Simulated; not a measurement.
# PLi3Cl3, ωPBEh: a self-consistent calculation at fixed positions

Program: an electronic-structure code (development build), plane waves with its own PAW datasets. The cell is a known structure type with other elements put in, at an estimated volume. It was generated, and needn't be a real material.

## Input

Lengths are in Å, energies in eV and positions fractional. Keys for the starting density, mixing and convergence are left out.

```yaml
crystal:
  lattice:
    - [5.245267, 0.0, 0.0]
    - [0.0, 5.245267, 0.0]
    - [0.0, 0.0, 5.245267]
  atoms:
    - { symbol: P, position: [0.0, 0.0, 0.0] }
    - { symbol: Li, position: [0.5, 0.0, 0.0] }
    - { symbol: Li, position: [0.0, 0.5, 0.0] }
    - { symbol: Li, position: [0.0, 0.0, 0.5] }
    - { symbol: Cl, position: [0.0, 0.5, 0.5] }
    - { symbol: Cl, position: [0.5, 0.0, 0.5] }
    - { symbol: Cl, position: [0.5, 0.5, 0.0] }
kpoints:
  mp_grid: { grid: [2, 2, 2], shift: [0, 0, 0] }
magnetization:
  spin_polarized: false
scf:
  occupations: { method: fermi_dirac }
hamiltonian:
  pseudopotentials: { kind: paw }
  xc: wpbeh
basis:
  ecutwfc: 420
```

## Result

The hybrid ran on the mesh above. Its free energy and density were then corrected to a 4×4×4 mesh, by adding the change that a PBE run showed between the two meshes.

- Free energy: -4618.3853 eV per cell, -659.7693 eV per atom (its zero depends on the PAW datasets)
- Valence electrons: 35
- k-points at the start of the run: 4
- Spin: not polarised

Electrons near each atom are the smooth valence density's integral over a sphere (radii in Å: P 1.39, Li 1.40, Cl 1.28). The spheres may overlap, only waves up to 11 Å⁻¹ are summed, and the values aren't ionic charges.

| Atom | Electrons |
|---|---|
| P 1 | 3.93 |
| Li 2 | 2.62 |
| Li 3 | 2.62 |
| Li 4 | 2.62 |
| Cl 5 | 6.14 |
| Cl 6 | 6.14 |
| Cl 7 | 6.14 |

Long-wave Fourier components of the smooth valence density, as its integral over the cell times exp(-iG·r), in electrons:

| h k l | d, Å | Re | Im |
|---|---|---|---|
| 0 1 1 | 3.709 | -4.01 | 0.00 |
| 0 1 -1 | 3.709 | -4.01 | 0.00 |
| 1 0 1 | 3.709 | -4.01 | 0.00 |
| 1 0 -1 | 3.709 | -4.01 | 0.00 |
| 1 1 0 | 3.709 | -4.01 | 0.00 |
| 1 -1 0 | 3.709 | -4.01 | 0.00 |
| 1 1 1 | 3.028 | 6.87 | 0.00 |
| 1 1 -1 | 3.028 | 6.87 | 0.00 |
| 1 -1 1 | 3.028 | 6.87 | 0.00 |
| 1 -1 -1 | 3.028 | 6.87 | 0.00 |
| 0 0 2 | 2.623 | 14.6 | 0.00 |
| 0 2 0 | 2.623 | 14.6 | 0.00 |
| 2 0 0 | 2.623 | 14.6 | 0.00 |
| 0 1 2 | 2.346 | 0.21 | 0.00 |

This state isn't known to be the ground state.
